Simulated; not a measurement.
# MnNi, PBE: a self-consistent calculation at fixed positions

Program: an electronic-structure code (development build), plane waves with its own PAW datasets. The cell is a known structure type with other elements put in, at an estimated volume. It was generated, and needn't be a real material.

## Input

Lengths are in Å, energies in eV and positions fractional. Keys for the starting density, mixing and convergence are left out.

```yaml
crystal:
  lattice:
    - [2.64381588, 0.0, 0.0]
    - [-1.32190794, 2.28961171, 0.0]
    - [0.0, 0.0, 4.28298173]
  atoms:
    - { symbol: Mn, position: [0.333333333, 0.666666667, 0.25], spin: 3.77, spin_axis: [-0.23653, -0.96836, 0.07957] }
    - { symbol: Ni, position: [0.666666667, 0.333333333, 0.75], spin: 1.68, spin_axis: [-0.10544, -0.98824, -0.11071] }
kpoints:
  mp_grid: { grid: [8, 8, 4], shift: [0.0, 0.0, 0.0] }
magnetization:
  noncollinear: true
  spin_orbit: false
scf:
  occupations: { method: fermi_dirac, width: 0.1276 }
hamiltonian:
  pseudopotentials: { kind: paw }
  xc: pbe
basis:
  ecutwfc: 420
```

## Result

The moments were held by a constraint that the input above leaves out: spin_locking {"lock_directions": true}.

- Free energy: -9738.2018 eV per cell, -4869.1009 eV per atom (its zero depends on the PAW datasets)
- Energy extrapolated to zero smearing: -9738.1253 eV per cell
- Valence electrons: 33
- k-points at the start of the run: 30
- Spin: spinor wavefunctions
- Total spin moment of the cell: about (-0.9, -3.9, 0.2) μB

Electrons near each atom are the smooth valence density's integral over a sphere (radii in Å: Mn 1.40, Ni 1.38). The spheres may overlap, only waves up to 11 Å⁻¹ are summed, and the values aren't ionic charges. The spin moments are the program's own, under a smooth weight round each atom that overlaps its neighbours', so an atom can show some of a neighbour's spin and they needn't add up to the total.

| Atom | Electrons | Spin moment (x, y, z), μB |
|---|---|---|
| Mn 1 | 14.55 | -0.72, -2.95, 0.24 |
| Ni 2 | 17.64 | -0.08, -0.70, -0.07 |

Long-wave Fourier components of the smooth valence density, as the integral over the cell of the density times exp(-iG·r), in electrons:

| h k l | d, Å | Re | Im |
|---|---|---|---|
| 0 0 1 | 4.283 | 0.00 | 3.21 |
| 1 0 0 | 2.290 | -10.1 | 2.69 |
| 1 -1 0 | 2.290 | -10.1 | -2.69 |
| 0 1 0 | 2.290 | -10.1 | -2.69 |
| 0 0 2 | 2.142 | -19.0 | 0.00 |
| 1 0 1 | 2.019 | -15.6 | -1.46 |
| 1 0 -1 | 2.019 | 15.6 | 1.46 |
| 1 -1 1 | 2.019 | 15.6 | -1.46 |
| 1 -1 -1 | 2.019 | -15.6 | 1.46 |
| 0 1 1 | 2.019 | 15.6 | -1.46 |
| 0 1 -1 | 2.019 | -15.6 | 1.46 |
| 1 0 2 | 1.564 | 6.92 | -2.28 |
| 1 0 -2 | 1.564 | 6.92 | -2.28 |
| 1 -1 2 | 1.564 | 6.92 | 2.28 |
